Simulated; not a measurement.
# MgCNi3, PBE with spin-orbit coupling: a self-consistent calculation at fixed positions

Program: an electronic-structure code (development build), plane waves with its own PAW datasets. The cell is strained, with displaced atoms. It was generated, and needn't be a real material.

## Input

Lengths are in Å, energies in eV and positions fractional. Keys for the starting density, mixing and convergence are left out.

```yaml
crystal:
  lattice:
    - [3.757719, 0.016559, -0.00999]
    - [0.016559, 3.774137, 0.024169]
    - [-0.00999, 0.024169, 3.815847]
  atoms:
    - { symbol: Mg, position: [0.984039, 0.021912, 0.020333] }
    - { symbol: C, position: [0.54834, 0.525885, 0.501673] }
    - { symbol: Ni, position: [0.994225, 0.49244, 0.504576], spin: 2, spin_axis: [-0.00262, 0.00633, 0.99998] }
    - { symbol: Ni, position: [0.490828, 0.009686, 0.511224], spin: 2, spin_axis: [-0.00262, 0.00633, 0.99998] }
    - { symbol: Ni, position: [0.490981, 0.51516, 0.000356], spin: 2, spin_axis: [-0.00262, 0.00633, 0.99998] }
kpoints:
  mp_grid: { grid: [5, 5, 5], shift: [0.0, 0.0, 0.5] }
magnetization:
  noncollinear: true
  spin_orbit: true
scf:
  occupations: { method: fermi_dirac }
hamiltonian:
  pseudopotentials: { kind: paw_fr }
  xc: pbe
basis:
  ecutwfc: 420
```

## Result

- Free energy: -19695.1960 eV per cell, -3939.0392 eV per atom (its zero depends on the PAW datasets)
- Energy extrapolated to zero smearing: -19695.1408 eV per cell
- Valence electrons: 68
- k-points at the start of the run: 125
- Spin: spinor wavefunctions, with every site's spin moment under 0.01 μB

Electrons near each atom are the smooth valence density's integral over a sphere (radii in Å: Mg 1.40, C 1.06, Ni 1.38). The spheres may overlap, only waves up to 11 Å⁻¹ are summed, and the values aren't ionic charges.

| Atom | Electrons |
|---|---|
| Mg 1 | 9.31 |
| C 2 | 4.33 |
| Ni 3 | 18.46 |
| Ni 4 | 18.29 |
| Ni 5 | 18.23 |

Long-wave Fourier components of the smooth valence density, as its integral over the cell times exp(-iG·r), in electrons:

| h k l | d, Å | Re | Im |
|---|---|---|---|
| 0 0 1 | 3.816 | -9.97 | 0.48 |
| 0 1 0 | 3.774 | -9.89 | -0.82 |
| 1 0 0 | 3.758 | -9.77 | 0.48 |
| 0 1 1 | 2.700 | -4.21 | 1.04 |
| 1 0 -1 | 2.684 | -4.42 | 0.94 |
| 1 1 0 | 2.675 | -4.29 | -2.76 |
| 1 0 1 | 2.670 | -4.18 | -1.82 |
| 0 1 -1 | 2.666 | -4.10 | 1.65 |
| 1 -1 0 | 2.651 | -4.35 | 1.84 |
| 1 1 1 | 2.196 | 38.4 | -0.94 |
| 1 -1 -1 | 2.190 | 37.5 | 6.40 |
| 1 1 -1 | 2.185 | 38.2 | 2.83 |
| 1 -1 1 | 2.164 | 37.8 | 2.65 |
| 0 0 2 | 1.908 | 36.5 | -3.46 |

This state isn't known to be the ground state.
